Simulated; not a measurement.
# Tb2Hg2, PBE: a self-consistent calculation at fixed positions

Program: an electronic-structure code (development build), plane waves with its own PAW datasets. The cell is strained, with displaced atoms. It was generated, and needn't be a real material.

## Input

Lengths are in Å, energies in eV and positions fractional. Keys for the starting density, mixing and convergence are left out.

```yaml
crystal:
  lattice:
    - [3.764453, -0.015859, -3.714207]
    - [-0.017729, 3.807905, -0.001869]
    - [3.77745, -0.019598, 3.727204]
  atoms:
    - { symbol: Tb, position: [0.984646, 0.497728, 0.459973], spin: 6.0 }
    - { symbol: Tb, position: [0.492161, 0.501811, 0.988143], spin: -6.0 }
    - { symbol: Hg, position: [0.020351, 0.990646, 0.002293] }
    - { symbol: Hg, position: [0.506585, 0.970201, 0.509552] }
kpoints:
  mp_grid: { grid: [4, 5, 4], shift: [0.5, 0.0, 0.0] }
magnetization:
  spin_polarized: true
scf:
  occupations: { method: cold, width: 0.2862 }
hamiltonian:
  pseudopotentials: { kind: paw }
  xc: pbe
basis:
  ecutwfc: 420
```

## Result

- Free energy: -47516.2766 eV per cell, -11879.0691 eV per atom (its zero depends on the PAW datasets)
- Energy extrapolated to zero smearing: -47516.1851 eV per cell
- Valence electrons: 78
- k-points at the start of the run: 40
- Spin: collinear
- Total spin moment of the cell: about 0.0 μB

Electrons near each atom are the smooth valence density's integral over a sphere (radii in Å: Tb 1.40, Hg 1.40). The spheres may overlap, only waves up to 11 Å⁻¹ are summed, and the values aren't ionic charges. The spin moments are the program's own, from other spheres that don't overlap.

| Atom | Electrons | Spin moment, μB |
|---|---|---|
| Tb 1 | 16.72 | 5.75 |
| Tb 2 | 16.71 | -5.76 |
| Hg 3 | 18.68 | 0.00 |
| Hg 4 | 18.67 | 0.00 |

Long-wave Fourier components of the smooth valence density, as its integral over the cell times exp(-iG·r), in electrons:

| h k l | d, Å | Re | Im |
|---|---|---|---|
| 0 0 1 | 5.306 | 0.48 | -1.96 |
| 1 0 0 | 5.288 | -0.17 | -0.73 |
| 0 1 0 | 3.808 | 2.31 | 3.60 |
| 1 0 1 | 3.771 | 3.29 | -9.85 |
| 1 0 -1 | 3.721 | 2.65 | 1.02 |
| 0 1 -1 | 3.104 | 0.07 | -3.96 |
| 1 -1 0 | 3.099 | 0.13 | 0.29 |
| 0 1 1 | 3.083 | -0.30 | 1.27 |
| 1 1 0 | 3.081 | 0.16 | -3.59 |
| 1 -1 1 | 2.692 | 42.3 | -0.60 |
| 1 1 1 | 2.667 | 42.4 | 4.90 |
| 1 1 -1 | 2.663 | 42.9 | -0.18 |
| 1 -1 -1 | 2.660 | 42.7 | -5.68 |
| 0 0 2 | 2.653 | 41.6 | 4.92 |

This state isn't known to be the ground state. An open f shell has many self-consistent states, and a run often ends in a higher one.
